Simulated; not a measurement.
# SnMn3N, a composed functional: a self-consistent calculation at fixed positions

Program: an electronic-structure code (development build), plane waves with its own PAW datasets. The cell matches entry 1009050 of the Crystallography Open Database, at 0.964 times its volume per atom.

## Input

Lengths are in Å, energies in eV and positions fractional. Keys for the starting density, mixing and convergence are left out.

```yaml
crystal:
  lattice:
    - [4.01064191, 0.0, 0.0]
    - [0.0, 4.01064191, 0.0]
    - [0.0, 0.0, 4.01064191]
  atoms:
    - { symbol: Sn, position: [0.0, 0.0, 0.0] }
    - { symbol: Mn, position: [0.0, 0.5, 0.5], spin: 3.15 }
    - { symbol: Mn, position: [0.5, 0.0, 0.5], spin: -3.15 }
    - { symbol: Mn, position: [0.5, 0.5, 0.0], spin: 3.15 }
    - { symbol: "N", position: [0.5, 0.5, 0.5] }
  symmetry: { detect: false, time_reversal: true }
kpoints:
  mp_grid: { grid: [3, 3, 3], shift: [0, 0, 0] }
magnetization:
  spin_polarized: true
scf:
  occupations: { method: cold, width: 0.018 }
hamiltonian:
  pseudopotentials: { kind: paw }
  xc: { preset: r2scan0, exx: 0.392 }
basis:
  ecutwfc: 500
```

## Result

The hybrid ran on the mesh above. Its free energy and density were then corrected to a 5×5×5 mesh, by adding the change that an r2SCAN run showed between the two meshes.

- Free energy: -18129.7009 eV per cell, -3625.9402 eV per atom (its zero depends on the PAW datasets)
- Valence electrons: 64
- k-points at the start of the run: 14
- Spin: collinear
- Total spin moment of the cell: about 4.7 μB

Electrons near each atom are the smooth valence density's integral over a sphere (radii in Å: Sn 1.40, Mn 1.40, N 1.02). The spheres may overlap, only waves up to 11 Å⁻¹ are summed, and the values aren't ionic charges. The spin moments are the program's own, from other spheres that don't overlap.

| Atom | Electrons | Spin moment, μB |
|---|---|---|
| Sn 1 | 12.71 | -0.09 |
| Mn 2 | 14.64 | 3.76 |
| Mn 3 | 14.72 | -3.73 |
| Mn 4 | 14.63 | 3.77 |
| N 5 | 5.23 | -0.02 |

Long-wave Fourier components of the smooth valence density, as its integral over the cell times exp(-iG·r), in electrons:

| h k l | d, Å | Re | Im |
|---|---|---|---|
| 0 0 1 | 4.011 | -5.93 | 0.00 |
| 0 1 0 | 4.011 | -5.74 | 0.00 |
| 1 0 0 | 4.011 | -5.90 | 0.00 |
| 0 1 1 | 2.836 | 1.10 | 0.00 |
| 0 1 -1 | 2.836 | 1.10 | 0.00 |
| 1 0 1 | 2.836 | 1.13 | 0.00 |
| 1 0 -1 | 2.836 | 1.13 | 0.00 |
| 1 1 0 | 2.836 | 1.12 | 0.00 |
| 1 -1 0 | 2.836 | 1.12 | 0.00 |
| 1 1 1 | 2.316 | 29.4 | 0.00 |
| 1 1 -1 | 2.316 | 29.4 | 0.00 |
| 1 -1 1 | 2.316 | 29.4 | 0.00 |
| 1 -1 -1 | 2.316 | 29.4 | 0.00 |
| 0 0 2 | 2.005 | 30.1 | 0.00 |

This state isn't known to be the ground state.
